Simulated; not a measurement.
# PdCoO2, revPBE: a self-consistent calculation at fixed positions

Program: an electronic-structure code (development build), plane waves with its own PAW datasets. The cell is disordered. It was generated, and needn't be a real material.

## Input

Lengths are in Å, energies in eV and positions fractional. Keys for the starting density, mixing and convergence are left out.

```yaml
crystal:
  lattice:
    - [3.260861, 0.225053, 0.254143]
    - [-0.114808, 3.43713, 0.162327]
    - [-0.005921, 0.048853, 3.779419]
  atoms:
    - { symbol: Pd, position: [0.133427, 0.807724, 0.822074] }
    - { symbol: Co, position: [0.623976, 0.303617, 0.097975] }
    - { symbol: O, position: [0.093405, 0.307805, 0.443917] }
    - { symbol: O, position: [0.638466, 0.782741, 0.41352] }
kpoints:
  mp_grid: { grid: [6, 5, 5], shift: [0.5, 0.0, 0.5] }
magnetization:
  spin_polarized: false
scf:
  occupations: { method: fermi_dirac, width: 0.028 }
  lower_state_search: "off"
hamiltonian:
  pseudopotentials: { kind: paw }
  xc: revpbe
basis:
  ecutwfc: 420
```

## Result

- Free energy: -13239.0132 eV per cell, -3309.7533 eV per atom (its zero depends on the PAW datasets)
- Energy extrapolated to zero smearing: -13239.0080 eV per cell
- Valence electrons: 47
- k-points at the start of the run: 75
- Spin: not polarised

Electrons near each atom are the smooth valence density's integral over a sphere (radii in Å: Pd 1.40, Co 1.39, O 0.95). The spheres may overlap, only waves up to 11 Å⁻¹ are summed, and the values aren't ionic charges.

| Atom | Electrons |
|---|---|
| Pd 1 | 17.27 |
| Co 2 | 16.68 |
| O 3 | 5.47 |
| O 4 | 5.47 |

Long-wave Fourier components of the smooth valence density, as its integral over the cell times exp(-iG·r), in electrons:

| h k l | d, Å | Re | Im |
|---|---|---|---|
| 0 0 1 | 3.762 | 8.35 | -0.14 |
| 0 1 0 | 3.435 | -0.59 | -0.45 |
| 1 0 0 | 3.267 | -0.17 | 0.94 |
| 0 1 1 | 2.612 | -15.1 | 0.98 |
| 1 0 1 | 2.563 | 7.55 | 13.7 |
| 0 1 -1 | 2.467 | 12.7 | -9.77 |
| 1 1 0 | 2.409 | 12.5 | 4.38 |
| 1 0 -1 | 2.380 | -15.8 | -7.54 |
| 1 -1 0 | 2.327 | -5.78 | -11.5 |
| 1 1 1 | 2.123 | 14.0 | 11.7 |
| 1 -1 1 | 1.992 | -3.87 | -16.4 |
| 1 -1 -1 | 1.967 | -9.83 | -12.5 |
| 1 1 -1 | 1.946 | 15.2 | 3.95 |
| 0 0 2 | 1.881 | 2.19 | 0.95 |

This state isn't known to be the ground state.
